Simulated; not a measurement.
# HgW, LDA: a self-consistent calculation at fixed positions

Program: an electronic-structure code (development build), plane waves with its own PAW datasets. The cell is a known structure type with other elements put in, at an estimated volume. It was generated, and needn't be a real material.

## Input

Lengths are in Å, energies in eV and positions fractional. Keys for the starting density, mixing and convergence are left out.

```yaml
crystal:
  lattice:
    - [1.75633795, 3.0420619, 0.0]
    - [-1.75633795, 3.0420619, 0.0]
    - [0.0, 0.0, 3.43974801]
  atoms:
    - { symbol: Hg, position: [0.0, 0.0, 0.0] }
    - { symbol: W, position: [0.3333, 0.3334, 0.5] }
kpoints:
  mp_grid: { grid: [6, 6, 5], shift: [0.0, 0.0, 0.5] }
magnetization:
  spin_polarized: false
scf:
  occupations: { method: gaussian, width: 0.0628 }
  lower_state_search: "off"
hamiltonian:
  pseudopotentials: { kind: paw }
  xc: lda
basis:
  ecutwfc: 420
```

## Result

- Free energy: -23648.8857 eV per cell, -11824.4428 eV per atom (its zero depends on the PAW datasets)
- Energy extrapolated to zero smearing: -23648.8822 eV per cell
- Valence electrons: 34
- k-points at the start of the run: 39
- Spin: not polarised

Electrons near each atom are the smooth valence density's integral over a sphere (radii in Å: Hg 1.40, W 1.40). The spheres may overlap, only waves up to 11 Å⁻¹ are summed, and the values aren't ionic charges.

| Atom | Electrons |
|---|---|
| Hg 1 | 19.13 |
| W 2 | 12.41 |

Long-wave Fourier components of the smooth valence density, as its integral over the cell times exp(-iG·r), in electrons:

| h k l | d, Å | Re | Im |
|---|---|---|---|
| 0 0 1 | 3.440 | 5.41 | 0.00 |
| 0 1 0 | 3.042 | 8.87 | -6.41 |
| 1 1 0 | 3.042 | 8.87 | 6.41 |
| 1 0 0 | 3.042 | 8.87 | -6.41 |
| 0 1 1 | 2.279 | 11.7 | 4.28 |
| 0 1 -1 | 2.279 | 11.7 | 4.28 |
| 1 1 1 | 2.279 | 11.7 | -4.28 |
| 1 1 -1 | 2.279 | 11.7 | -4.28 |
| 1 0 1 | 2.279 | 11.7 | 4.28 |
| 1 0 -1 | 2.279 | 11.7 | 4.28 |
| 1 2 0 | 1.756 | 9.10 | 0.00 |
| 1 -1 0 | 1.756 | 9.10 | 0.00 |
| 2 1 0 | 1.756 | 9.10 | 0.00 |
| 0 0 2 | 1.720 | 8.59 | 0.00 |

This state isn't known to be the ground state.
